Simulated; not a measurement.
# CaMg2Sb2, a composed functional: a self-consistent calculation at fixed positions

Program: an electronic-structure code (development build), plane waves with its own PAW datasets. The cell is strained, with displaced atoms. It was generated, and needn't be a real material.

## Input

Lengths are in Å, energies in eV and positions fractional. Keys for the starting density, mixing and convergence are left out.

```yaml
crystal:
  lattice:
    - [4.516193, -0.02519, -0.044723]
    - [-2.279912, 4.044083, 0.033436]
    - [-0.072746, 0.020801, 7.739327]
  atoms:
    - { symbol: Ca, position: [0.018433, 0.045978, 0.031247] }
    - { symbol: Mg, position: [0.413519, 0.681505, 0.632914] }
    - { symbol: Mg, position: [0.674946, 0.32572, 0.418498] }
    - { symbol: Sb, position: [0.361651, 0.718683, 0.249103] }
    - { symbol: Sb, position: [0.722925, 0.298262, 0.738515] }
kpoints:
  mp_grid: { grid: [3, 3, 1], shift: [0, 0, 0] }
magnetization:
  spin_polarized: false
scf:
  occupations: { method: fermi_dirac }
hamiltonian:
  pseudopotentials: { kind: paw }
  xc: { exchange: pbe, correlation: pbe, exx: { coeff: 0.257 } }
basis:
  ecutwfc: 420
```

## Result

The hybrid ran on the mesh above. Its free energy and density were then corrected to a 5×5×3 mesh, by adding the change that a PBE run showed between the two meshes.

- Free energy: -18645.9200 eV per cell, -3729.1840 eV per atom (its zero depends on the PAW datasets)
- Valence electrons: 60
- k-points at the start of the run: 5
- Spin: not polarised

Electrons near each atom are the smooth valence density's integral over a sphere (radii in Å: Ca 1.40, Mg 1.40, Sb 1.40). The spheres may overlap, only waves up to 11 Å⁻¹ are summed, and the values aren't ionic charges.

| Atom | Electrons |
|---|---|
| Ca 1 | 8.34 |
| Mg 2 | 8.98 |
| Mg 3 | 9.03 |
| Sb 4 | 13.28 |
| Sb 5 | 13.39 |

Long-wave Fourier components of the smooth valence density, as the integral over the cell of the density times exp(-iG·r), in electrons:

| h k l | d, Å | Re | Im |
|---|---|---|---|
| 0 0 1 | 7.738 | -6.55 | 0.54 |
| 0 1 0 | 4.031 | -5.85 | -1.52 |
| 1 -1 0 | 3.958 | -15.4 | 6.18 |
| 1 0 0 | 3.921 | -12.5 | 4.60 |
| 0 0 2 | 3.869 | -12.0 | -5.39 |
| 0 1 1 | 3.583 | 22.4 | -2.64 |
| 0 1 -1 | 3.567 | 0.25 | 3.14 |
| 1 -1 -1 | 3.552 | 6.92 | 4.19 |
| 1 0 -1 | 3.518 | 25.1 | -5.20 |
| 1 -1 1 | 3.496 | 15.2 | -0.62 |
| 1 0 1 | 3.478 | 1.92 | -4.23 |
| 0 1 2 | 2.799 | 17.1 | -6.83 |
| 1 -1 -2 | 2.794 | 3.94 | -2.00 |
| 0 1 -2 | 2.784 | -2.38 | -4.10 |

This state isn't known to be the ground state.
